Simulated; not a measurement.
# Pd2I4O2NaCrSe2, PBE +U: a self-consistent calculation at fixed positions

Program: an electronic-structure code (development build), plane waves with its own PAW datasets. The cell is a stack of two films. It was generated, and needn't be a real material.

## Input

Lengths are in Å, energies in eV and positions fractional. Keys for the starting density, mixing and convergence are left out.

```yaml
crystal:
  lattice:
    - [3.771991, -0.000876, 0.005394]
    - [0.001782, -7.756636, 0.024552]
    - [0.014919, -0.033331, 10.473538]
  atoms:
    - { symbol: Pd, position: [0.68223, 0.643694, 0.336764] }
    - { symbol: Pd, position: [0.682152, 0.219327, 0.334955] }
    - { symbol: I, position: [0.677248, 0.937542, 0.522626] }
    - { symbol: I, position: [0.677618, 0.931879, 0.165563] }
    - { symbol: I, position: [0.687578, 0.440092, 0.545751] }
    - { symbol: I, position: [0.664794, 0.439141, 0.131261] }
    - { symbol: O, position: [0.18356, 0.642952, 0.329276] }
    - { symbol: O, position: [0.185052, 0.219084, 0.345698] }
    - { symbol: Na, position: [0.246454, 0.830339, 0.86669] }
    - { symbol: Cr, position: [0.275929, 0.334408, 0.866536] }
    - { symbol: Se, position: [0.753036, 0.539725, 0.888958] }
    - { symbol: Se, position: [0.754505, 0.114785, 0.84354] }
kpoints:
  mp_grid: { grid: [5, 3, 2], shift: [0.5, 0.5, 0.0] }
magnetization:
  spin_polarized: true
scf:
  occupations: { method: fermi_dirac }
hamiltonian:
  pseudopotentials: { kind: paw }
  xc: pbe
  hubbard:
    projectors: all-electron-ortho-atomic
    sites: [{ species: Cr, l: d, u_eff: 2.91 }]
basis:
  ecutwfc: 420
```

## Result

- Free energy: -60929.2770 eV per cell, -5077.4398 eV per atom (its zero depends on the PAW datasets)
- Energy extrapolated to zero smearing: -60929.0955 eV per cell
- Valence electrons: 171
- k-points at the start of the run: 16
- Spin: collinear
- Total spin moment of the cell: about 3.2 μB

Electrons near each atom are the smooth valence density's integral over a sphere (radii in Å: Pd 1.40, I 1.40, O 0.95, Na 1.40, Cr 1.40, Se 1.40). The spheres may overlap, only waves up to 11 Å⁻¹ are summed, and the values aren't ionic charges. The spin moments are the program's own, from other spheres that don't overlap.

| Atom | Electrons | Spin moment, μB |
|---|---|---|
| Pd 1 | 17.64 | -0.07 |
| Pd 2 | 17.62 | 0.01 |
| I 3 | 14.99 | -0.05 |
| I 4 | 15.04 | -0.03 |
| I 5 | 15.04 | -0.02 |
| I 6 | 15.09 | -0.02 |
| O 7 | 5.63 | -0.08 |
| O 8 | 5.62 | 0.00 |
| Na 9 | 8.21 | -0.01 |
| Cr 10 | 13.12 | 3.40 |
| Se 11 | 15.13 | -0.11 |
| Se 12 | 14.98 | -0.25 |

Eigenvalues of the Hubbard occupation matrices (spin up; spin down):

- Cr 10 3d: 0.51 0.94 0.96 0.96 0.99; 0.03 0.04 0.05 0.06 0.24

Long-wave Fourier components of the smooth valence density, as its integral over the cell times exp(-iG·r), in electrons:

| h k l | d, Å | Re | Im |
|---|---|---|---|
| 0 0 1 | 10.473 | -1.15 | -19.4 |
| 0 1 0 | 7.756 | -15.6 | -13.6 |
| 0 1 1 | 6.252 | 2.51 | -0.78 |
| 0 1 -1 | 6.214 | -11.4 | -6.33 |
| 0 0 2 | 5.237 | -7.07 | 45.1 |
| 0 1 2 | 4.353 | 5.32 | -3.88 |
| 0 1 -2 | 4.327 | -15.3 | 11.9 |
| 0 2 0 | 3.878 | 16.3 | 6.54 |
| 1 0 0 | 3.772 | -29.1 | 64.8 |
| 0 2 1 | 3.644 | -0.97 | 15.6 |
| 0 2 -1 | 3.629 | 15.3 | -4.62 |
| 1 0 1 | 3.552 | 24.7 | 0.28 |
| 1 0 -1 | 3.546 | -13.8 | -23.2 |
| 0 0 3 | 3.491 | -34.9 | 27.0 |

This state isn't known to be the ground state.
